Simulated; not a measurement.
# HfRb2Cl6, r2SCAN with spin-orbit coupling: a self-consistent calculation at fixed positions

Program: an electronic-structure code (development build), plane waves with its own PAW datasets. The cell is a known structure type with other elements put in, then strained and with its atoms displaced. It was generated, and needn't be a real material.

## Input

Lengths are in Å, energies in eV and positions fractional. Keys for the starting density, mixing and convergence are left out.

```yaml
crystal:
  lattice:
    - [3.843868, 6.305668, -0.177349]
    - [-3.716894, 6.23236, -0.338247]
    - [0.125898, -0.232926, 5.678019]
  atoms:
    - { symbol: Hf, position: [0.013964, 0.97976, 0.011272] }
    - { symbol: Rb, position: [0.347591, 0.344155, 0.700979] }
    - { symbol: Rb, position: [0.671117, 0.660817, 0.304205] }
    - { symbol: Cl, position: [0.139152, 0.68572, 0.19486] }
    - { symbol: Cl, position: [0.167491, 0.142634, 0.202265] }
    - { symbol: Cl, position: [0.688022, 0.165711, 0.215375] }
    - { symbol: Cl, position: [0.868129, 0.323573, 0.816738] }
    - { symbol: Cl, position: [0.32994, 0.844736, 0.828186] }
    - { symbol: Cl, position: [0.838146, 0.820502, 0.803818] }
kpoints:
  mp_grid: { grid: [3, 3, 3], shift: [0.0, 0.0, 0.5] }
magnetization:
  noncollinear: true
  spin_orbit: true
scf:
  occupations: { method: fermi_dirac }
hamiltonian:
  pseudopotentials: { kind: paw_fr }
  xc: r2scan
basis:
  ecutwfc: 500
```

## Result

- Free energy: -28772.6484 eV per cell, -3196.9609 eV per atom (its zero depends on the PAW datasets)
- Energy extrapolated to zero smearing: -28772.6484 eV per cell
- Valence electrons: 86
- k-points at the start of the run: 14
- Spin: spinor wavefunctions, with every site's spin moment under 0.01 μB

Electrons near each atom are the smooth valence density's integral over a sphere (radii in Å: Hf 1.40, Rb 1.40, Cl 1.28). The spheres may overlap, only waves up to 11 Å⁻¹ are summed, and the values aren't ionic charges.

| Atom | Electrons |
|---|---|
| Hf 1 | 24.45 |
| Rb 2 | 7.43 |
| Rb 3 | 7.43 |
| Cl 4 | 6.40 |
| Cl 5 | 6.45 |
| Cl 6 | 6.30 |
| Cl 7 | 6.27 |
| Cl 8 | 6.36 |
| Cl 9 | 6.35 |

Long-wave Fourier components of the smooth valence density, as its integral over the cell times exp(-iG·r), in electrons:

| h k l | d, Å | Re | Im |
|---|---|---|---|
| 1 0 0 | 6.531 | 24.6 | -1.45 |
| 0 1 0 | 6.402 | 22.9 | 3.67 |
| 1 1 0 | 6.252 | 22.9 | -0.09 |
| 0 0 1 | 5.660 | 30.2 | -2.24 |
| 0 1 -1 | 4.420 | 22.7 | 6.51 |
| 1 1 -1 | 4.380 | 26.2 | 2.27 |
| 1 0 -1 | 4.287 | 22.6 | -0.74 |
| 1 0 1 | 4.268 | 27.4 | -4.90 |
| 0 1 1 | 4.081 | 25.7 | 0.70 |
| 1 1 1 | 4.033 | 21.4 | -3.64 |
| 1 -1 0 | 3.777 | 20.8 | -5.72 |
| 2 1 0 | 3.685 | 20.3 | -2.44 |
| 1 2 0 | 3.615 | 20.3 | 0.09 |
| 2 0 0 | 3.266 | 4.01 | -1.99 |

This state isn't known to be the ground state.
